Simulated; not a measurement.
# Mg4Te4, r2SCAN: a self-consistent calculation at fixed positions

Program: an electronic-structure code (development build), plane waves with its own PAW datasets. The cell is strained, with displaced atoms. It was generated, and needn't be a real material.

## Input

Lengths are in Å, energies in eV and positions fractional. Keys for the starting density, mixing and convergence are left out.

```yaml
crystal:
  lattice:
    - [6.781507, 3.831491, 0.020901]
    - [-2.261566, 3.833334, 0.028935]
    - [4.514993, 0.049723, 7.268643]
  atoms:
    - { symbol: Mg, position: [0.163726, 0.516721, 0.994746] }
    - { symbol: Mg, position: [0.660915, 0.006544, 0.007585] }
    - { symbol: Mg, position: [0.080717, 0.228812, 0.495867] }
    - { symbol: Mg, position: [0.602999, 0.751119, 0.484488] }
    - { symbol: Te, position: [0.468817, 0.155217, 0.383279] }
    - { symbol: Te, position: [0.984808, 0.672003, 0.373833] }
    - { symbol: Te, position: [0.408256, 0.900029, 0.850331] }
    - { symbol: Te, position: [0.885564, 0.403005, 0.874287] }
kpoints:
  mp_grid: { grid: [3, 4, 3], shift: [0.5, 0.0, 0.5] }
magnetization:
  spin_polarized: false
scf:
  occupations: { method: fermi_dirac }
  lower_state_search: "off"
hamiltonian:
  pseudopotentials: { kind: paw }
  xc: r2scan
basis:
  ecutwfc: 500
```

## Result

- Free energy: -35692.7931 eV per cell, -4461.5991 eV per atom (its zero depends on the PAW datasets)
- Energy extrapolated to zero smearing: -35692.7931 eV per cell
- Valence electrons: 104
- k-points at the start of the run: 19
- Spin: not polarised

Electrons near each atom are the smooth valence density's integral over a sphere (radii in Å: Mg 1.40, Te 1.40). The spheres may overlap, only waves up to 11 Å⁻¹ are summed, and the values aren't ionic charges.

| Atom | Electrons |
|---|---|
| Mg 1 | 8.91 |
| Mg 2 | 8.96 |
| Mg 3 | 8.99 |
| Mg 4 | 9.02 |
| Te 5 | 14.32 |
| Te 6 | 14.34 |
| Te 7 | 14.30 |
| Te 8 | 14.32 |

Long-wave Fourier components of the smooth valence density, as the integral over the cell of the density times exp(-iG·r), in electrons:

| h k l | d, Å | Re | Im |
|---|---|---|---|
| 0 0 1 | 7.272 | -2.14 | 0.76 |
| 1 0 1 | 6.881 | -0.16 | 0.12 |
| 1 0 0 | 6.849 | -0.52 | 1.17 |
| 0 1 0 | 4.271 | 2.15 | 1.44 |
| 0 1 -1 | 4.239 | -3.94 | 0.04 |
| 1 0 2 | 4.126 | 2.06 | 1.91 |
| 1 0 -1 | 4.106 | 0.18 | 3.16 |
| 1 -1 1 | 3.895 | -40.2 | 3.22 |
| 2 0 1 | 3.894 | -38.4 | -0.97 |
| 1 1 0 | 3.833 | -35.8 | -3.85 |
| 0 0 2 | 3.636 | 27.7 | 45.1 |
| 1 -1 0 | 3.446 | -29.1 | 3.93 |
| 2 0 2 | 3.441 | -25.4 | -2.98 |
| 2 0 0 | 3.425 | 25.0 | -0.65 |

This state isn't known to be the ground state.
